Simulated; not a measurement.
# Be6Sn2, a composed functional: a self-consistent calculation at fixed positions

Program: an electronic-structure code (development build), plane waves with its own PAW datasets. The cell is a known structure type with other elements put in, at an estimated volume. It was generated, and needn't be a real material.

## Input

Lengths are in Å, energies in eV and positions fractional. Keys for the starting density, mixing and convergence are left out.

```yaml
crystal:
  lattice:
    - [4.480116, 0.0, 0.0]
    - [0.0, 4.480116, 0.0]
    - [0.0, 0.0, 4.480116]
  atoms:
    - { symbol: Be, position: [0.25, 0.0, 0.5] }
    - { symbol: Be, position: [0.5, 0.75, 0.0] }
    - { symbol: Be, position: [0.75, 0.0, 0.5] }
    - { symbol: Be, position: [0.5, 0.25, 0.0] }
    - { symbol: Be, position: [0.0, 0.5, 0.75] }
    - { symbol: Be, position: [0.0, 0.5, 0.25] }
    - { symbol: Sn, position: [0.0, 0.0, 0.0] }
    - { symbol: Sn, position: [0.5, 0.5, 0.5] }
kpoints:
  mp_grid: { grid: [4, 4, 4], shift: [0.5, 0.5, 0.5] }
magnetization:
  spin_polarized: false
scf:
  occupations: { method: gaussian, width: 0.0382 }
  lower_state_search: "off"
hamiltonian:
  pseudopotentials: { kind: paw }
  xc: { exchange: r2scan, correlation: pbesol }
basis:
  ecutwfc: 500
```

## Result

- Free energy: -12651.9537 eV per cell, -1581.4942 eV per atom (its zero depends on the PAW datasets)
- Energy extrapolated to zero smearing: -12651.9501 eV per cell
- Valence electrons: 40
- k-points at the start of the run: 4
- Spin: not polarised

Electrons near each atom are the smooth valence density's integral over a sphere (radii in Å: Be 1.31, Sn 1.40). The spheres may overlap, only waves up to 11 Å⁻¹ are summed, and the values aren't ionic charges.

| Atom | Electrons |
|---|---|
| Be 1 | 2.09 |
| Be 2 | 2.09 |
| Be 3 | 2.09 |
| Be 4 | 2.09 |
| Be 5 | 2.09 |
| Be 6 | 2.09 |
| Sn 7 | 12.78 |
| Sn 8 | 12.78 |

Long-wave Fourier components of the smooth valence density, as its integral over the cell times exp(-iG·r), in electrons:

| h k l | d, Å | Re | Im |
|---|---|---|---|
| 0 1 1 | 3.168 | 15.8 | 0.00 |
| 0 1 -1 | 3.168 | 15.8 | 0.00 |
| 1 0 1 | 3.168 | 15.8 | 0.00 |
| 1 0 -1 | 3.168 | 15.8 | 0.00 |
| 1 1 0 | 3.168 | 15.8 | 0.00 |
| 1 -1 0 | 3.168 | 15.8 | 0.00 |
| 0 0 2 | 2.240 | 12.7 | 0.00 |
| 0 2 0 | 2.240 | 12.7 | 0.00 |
| 2 0 0 | 2.240 | 12.7 | 0.00 |
| 1 1 2 | 1.829 | 8.95 | 0.00 |
| 1 1 -2 | 1.829 | 8.95 | 0.00 |
| 1 2 1 | 1.829 | 8.95 | 0.00 |
| 1 2 -1 | 1.829 | 8.95 | 0.00 |
| 1 -2 1 | 1.829 | 8.95 | 0.00 |

This state isn't known to be the ground state.
